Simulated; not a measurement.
# MnCl, PBE +U: a self-consistent calculation at fixed positions

Program: an electronic-structure code (development build), plane waves with its own PAW datasets. The cell is a known structure type with other elements put in, then strained and with its atoms displaced. It was generated, and needn't be a real material.

## Input

Lengths are in Å, energies in eV and positions fractional. Keys for the starting density, mixing and convergence are left out.

```yaml
crystal:
  lattice:
    - [-0.004343, 2.647376, 2.641239]
    - [2.651382, -0.002557, 2.639453]
    - [2.652937, 2.647146, -0.004113]
  atoms:
    - { symbol: Mn, position: [0.498579, 0.506459, 0.49445], spin: 4.5 }
    - { symbol: Cl, position: [0.014795, 0.987661, 0.002269] }
  symmetry: { detect: false, time_reversal: true }
kpoints:
  mp_grid: { grid: [6, 6, 6], shift: [0.5, 0.5, 0.0] }
magnetization:
  spin_polarized: true
scf:
  occupations: { method: cold, width: 0.2248 }
  lower_state_search: "off"
hamiltonian:
  pseudopotentials: { kind: paw }
  xc: pbe
  hubbard:
    projectors: all-electron-ortho-atomic
    sites: [{ species: Mn, l: d, u_eff: 4.92 }]
basis:
  ecutwfc: 420
```

## Result

- Free energy: -4977.0654 eV per cell, -2488.5327 eV per atom (its zero depends on the PAW datasets)
- Energy extrapolated to zero smearing: -4977.0698 eV per cell
- Valence electrons: 22
- k-points at the start of the run: 108
- Spin: collinear
- Total spin moment of the cell: about 4.0 μB

Electrons near each atom are the smooth valence density's integral over a sphere (radii in Å: Mn 1.40, Cl 1.28). The spheres may overlap, only waves up to 11 Å⁻¹ are summed, and the values aren't ionic charges. The spin moments are the program's own, from other spheres that don't overlap.

| Atom | Electrons | Spin moment, μB |
|---|---|---|
| Mn 1 | 14.04 | 3.65 |
| Cl 2 | 6.29 | 0.04 |

Eigenvalues of the Hubbard occupation matrices (spin up; spin down):

- Mn 1 3d: 0.98 0.98 0.98 0.99 0.99; 0.01 0.01 0.03 0.03 0.91

Long-wave Fourier components of the smooth valence density, as its integral over the cell times exp(-iG·r), in electrons:

| h k l | d, Å | Re | Im |
|---|---|---|---|
| 1 0 0 | 3.061 | -7.07 | -0.44 |
| 0 0 1 | 3.060 | -7.05 | -0.43 |
| 0 1 0 | 3.058 | -6.91 | 0.71 |
| 1 1 1 | 3.054 | -7.05 | -0.14 |
| 0 1 1 | 2.654 | 12.6 | 0.12 |
| 1 0 1 | 2.648 | 12.5 | 0.13 |
| 1 1 0 | 2.642 | 12.5 | -0.35 |
| 1 -1 0 | 1.876 | 8.15 | 0.17 |
| 1 0 -1 | 1.875 | 8.42 | -0.28 |
| 1 1 2 | 1.874 | 8.42 | 0.23 |
| 0 1 -1 | 1.871 | 8.12 | -0.43 |
| 1 2 1 | 1.871 | 8.14 | -0.21 |
| 2 1 1 | 1.870 | 8.39 | -0.04 |
| 1 -1 -1 | 1.601 | -5.47 | -0.15 |

This state isn't known to be the ground state.
